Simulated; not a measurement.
# La2NiO4, r2SCAN +U: a self-consistent calculation at fixed positions

Program: an electronic-structure code (development build), plane waves with its own PAW datasets. The cell matches entry 1533571 of the Crystallography Open Database, at 0.975 times its volume per atom.

## Input

Lengths are in Å, energies in eV and positions fractional. Keys for the starting density, mixing and convergence are left out.

```yaml
crystal:
  lattice:
    - [-1.92552002, 1.92552002, 6.32185059]
    - [1.92552002, -1.92552002, 6.32185059]
    - [1.92552002, 1.92552002, -6.32185059]
  atoms:
    - { symbol: La, position: [0.3618, 0.3618, 0.0] }
    - { symbol: La, position: [0.6382, 0.6382, 0.0] }
    - { symbol: Ni, position: [0.0, 0.0, 0.0] }
    - { symbol: O, position: [0.5, 0.0, 0.5] }
    - { symbol: O, position: [0.0, 0.5, 0.5] }
    - { symbol: O, position: [0.175, 0.175, 0.0] }
    - { symbol: O, position: [0.825, 0.825, 0.0] }
kpoints:
  mp_grid: { grid: [5, 5, 7], shift: [0.0, 0.0, 0.5] }
magnetization:
  spin_polarized: true
scf:
  occupations: { method: fermi_dirac }
hamiltonian:
  pseudopotentials: { kind: paw }
  xc: r2scan
  hubbard:
    projectors: all-electron-ortho-atomic
    sites: [{ species: Ni, l: d, u: 5.17, j: 0.65 }]
basis:
  ecutwfc: 500
```

## Result

- Free energy: -20658.5376 eV per cell, -2951.2197 eV per atom (its zero depends on the PAW datasets)
- Energy extrapolated to zero smearing: -20658.5358 eV per cell
- Valence electrons: 64
- k-points at the start of the run: 54
- Spin: collinear
- Total spin moment of the cell: about 2.0 μB

Electrons near each atom are the smooth valence density's integral over a sphere (radii in Å: La 1.40, Ni 1.38, O 0.95). The spheres may overlap, only waves up to 11 Å⁻¹ are summed, and the values aren't ionic charges. The spin moments are the program's own, from other spheres that don't overlap.

| Atom | Electrons | Spin moment, μB |
|---|---|---|
| La 1 | 8.19 | 0.00 |
| La 2 | 8.19 | 0.00 |
| Ni 3 | 18.22 | 1.70 |
| O 4 | 5.81 | 0.06 |
| O 5 | 5.81 | 0.06 |
| O 6 | 5.67 | 0.04 |
| O 7 | 5.67 | 0.04 |

Eigenvalues of the Hubbard occupation matrices (spin up; spin down):

- Ni 3 3d: 0.99 0.99 0.99 0.99 0.99; 0.11 0.16 0.99 0.99 0.99

Long-wave Fourier components of the smooth valence density, as its integral over the cell times exp(-iG·r), in electrons:

| h k l | d, Å | Re | Im |
|---|---|---|---|
| 1 1 -1 | 6.322 | 18.6 | 0.00 |
| 0 1 0 | 3.684 | 12.2 | 0.00 |
| 0 1 -1 | 3.684 | 12.2 | 0.00 |
| 1 0 0 | 3.684 | 12.2 | 0.00 |
| 1 0 -1 | 3.684 | 12.2 | 0.00 |
| 2 2 -2 | 3.161 | 12.1 | 0.00 |
| 1 2 -1 | 2.843 | 10.7 | 0.00 |
| 1 2 -2 | 2.843 | 10.7 | 0.00 |
| 2 1 -1 | 2.843 | 10.7 | 0.00 |
| 2 1 -2 | 2.843 | 10.7 | 0.00 |
| 1 -1 0 | 2.723 | 19.6 | 0.00 |
| 0 0 1 | 2.723 | 19.6 | 0.00 |
| 0 2 -1 | 2.501 | -1.38 | 0.00 |
| 1 1 0 | 2.501 | -1.38 | 0.00 |

This state isn't known to be the ground state.
